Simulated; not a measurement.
# Sn4S4Ni6, PBE: a self-consistent calculation at fixed positions

Program: an electronic-structure code (development build), plane waves with its own PAW datasets. The cell is a slab in vacuum. It was generated, and needn't be a real material.

## Input

Lengths are in Å, energies in eV and positions fractional. Keys for the starting density, mixing and convergence are left out.

```yaml
crystal:
  lattice:
    - [5.396322, 0.0, 0.0]
    - [2.653067, -4.68167, 0.0]
    - [0.0, 0.0, 17.77011]
  atoms:
    - { symbol: Sn, position: [0.619311, 0.636631, 0.108476] }
    - { symbol: Sn, position: [0.878698, 0.012631, 0.358601] }
    - { symbol: S, position: [0.257667, 0.25472, 0.033362] }
    - { symbol: S, position: [0.566499, 0.60712, 0.273652] }
    - { symbol: S, position: [0.977785, 0.989247, 0.175408] }
    - { symbol: S, position: [0.332614, 0.329614, 0.422445] }
    - { symbol: Ni, position: [0.759053, 0.798003, 0.216089] }
    - { symbol: Ni, position: [0.160981, 0.090569, 0.485274] }
    - { symbol: Ni, position: [0.626762, 0.11732, 0.110714] }
    - { symbol: Ni, position: [0.938521, 0.46428, 0.353172] }
    - { symbol: Ni, position: [0.148291, 0.641225, 0.100253] }
    - { symbol: Ni, position: [0.373875, 0.960026, 0.34212] }
    - { symbol: Sn, position: [0.255495, 0.30805, 0.214699] }
    - { symbol: Sn, position: [0.625842, 0.638725, 0.478924] }
kpoints:
  mp_grid: { grid: [4, 4, 1], shift: [0.0, 0.0, 0.0] }
magnetization:
  spin_polarized: false
scf:
  occupations: { method: fermi_dirac }
  lower_state_search: "off"
hamiltonian:
  pseudopotentials: { kind: paw }
  xc: pbe
basis:
  ecutwfc: 420
```

## Result

- Free energy: -62744.3169 eV per cell, -4481.7369 eV per atom (its zero depends on the PAW datasets)
- Energy extrapolated to zero smearing: -62744.1648 eV per cell
- Valence electrons: 188
- k-points at the start of the run: 10
- Spin: not polarised

Electrons near each atom are the smooth valence density's integral over a sphere (radii in Å: Sn 1.40, S 1.32, Ni 1.38). The spheres may overlap, only waves up to 11 Å⁻¹ are summed, and the values aren't ionic charges.

| Atom | Electrons |
|---|---|
| Sn 1 | 12.28 |
| Sn 2 | 12.19 |
| S 3 | 5.28 |
| S 4 | 5.74 |
| S 5 | 5.90 |
| S 6 | 5.40 |
| Ni 7 | 18.50 |
| Ni 8 | 17.47 |
| Ni 9 | 18.20 |
| Ni 10 | 17.86 |
| Ni 11 | 18.01 |
| Ni 12 | 17.97 |
| Sn 13 | 12.26 |
| Sn 14 | 12.13 |

Long-wave Fourier components of the smooth valence density, as its integral over the cell times exp(-iG·r), in electrons:

| h k l | d, Å | Re | Im |
|---|---|---|---|
| 0 0 1 | 17.770 | -12.6 | -120 |
| 0 0 2 | 8.885 | -1.56 | -7.53 |
| 0 0 3 | 5.923 | -19.7 | -43.9 |
| 1 0 0 | 4.695 | 1.17 | 1.57 |
| 0 1 0 | 4.682 | 11.4 | 9.02 |
| 1 1 0 | 4.656 | -36.0 | -11.3 |
| 1 0 1 | 4.539 | -1.50 | 6.73 |
| 1 0 -1 | 4.539 | -21.0 | 9.02 |
| 0 1 1 | 4.527 | -1.59 | 1.91 |
| 0 1 -1 | 4.527 | -23.3 | 15.4 |
| 1 1 1 | 4.504 | 8.90 | 80.5 |
| 1 1 -1 | 4.504 | 0.17 | 21.9 |
| 0 0 4 | 4.442 | -26.7 | -9.32 |
| 1 0 2 | 4.151 | 5.93 | -3.02 |

This state isn't known to be the ground state.
